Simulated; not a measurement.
# NiGa, HSE06: a self-consistent calculation at fixed positions

Program: an electronic-structure code (development build), plane waves with its own PAW datasets. The cell is a known structure type with other elements put in, at an estimated volume. It was generated, and needn't be a real material.

## Input

Lengths are in Å, energies in eV and positions fractional. Keys for the starting density, mixing and convergence are left out.

```yaml
crystal:
  lattice:
    - [2.982481, 0.0, 0.0]
    - [0.0, 2.982481, 0.0]
    - [0.0, 0.0, 2.982481]
  atoms:
    - { symbol: Ni, position: [0.5, 0.5, 0.5] }
    - { symbol: Ga, position: [0.0, 0.0, 0.0] }
kpoints:
  mp_grid: { grid: [4, 4, 4], shift: [0, 0, 0] }
magnetization:
  spin_polarized: false
scf:
  occupations: { method: fermi_dirac, width: 0.0219 }
hamiltonian:
  pseudopotentials: { kind: paw }
  xc: hse06
basis:
  ecutwfc: 420
```

## Result

The hybrid ran on the mesh above. Its free energy and density were then corrected to a 6×6×6 mesh, by adding the change that a PBE run showed between the two meshes.

- Free energy: -9621.9309 eV per cell, -4810.9655 eV per atom (its zero depends on the PAW datasets)
- Valence electrons: 31
- k-points at the start of the run: 10
- Spin: not polarised

Electrons near each atom are the smooth valence density's integral over a sphere (radii in Å: Ni 1.38, Ga 1.40). The spheres may overlap, only waves up to 11 Å⁻¹ are summed, and the values aren't ionic charges.

| Atom | Electrons |
|---|---|
| Ni 1 | 17.89 |
| Ga 2 | 12.23 |

Long-wave Fourier components of the smooth valence density, as its integral over the cell times exp(-iG·r), in electrons:

| h k l | d, Å | Re | Im |
|---|---|---|---|
| 0 0 1 | 2.982 | -4.65 | 0.00 |
| 0 1 0 | 2.982 | -4.65 | 0.00 |
| 1 0 0 | 2.982 | -4.65 | 0.00 |
| 0 1 1 | 2.109 | 18.2 | 0.00 |
| 0 1 -1 | 2.109 | 18.2 | 0.00 |
| 1 0 1 | 2.109 | 18.2 | 0.00 |
| 1 0 -1 | 2.109 | 18.2 | 0.00 |
| 1 1 0 | 2.109 | 18.2 | 0.00 |
| 1 -1 0 | 2.109 | 18.2 | 0.00 |
| 1 1 1 | 1.722 | -3.04 | 0.00 |
| 1 1 -1 | 1.722 | -3.04 | 0.00 |
| 1 -1 1 | 1.722 | -3.04 | 0.00 |
| 1 -1 -1 | 1.722 | -3.04 | 0.00 |
| 0 0 2 | 1.491 | 13.2 | 0.00 |

This state isn't known to be the ground state.
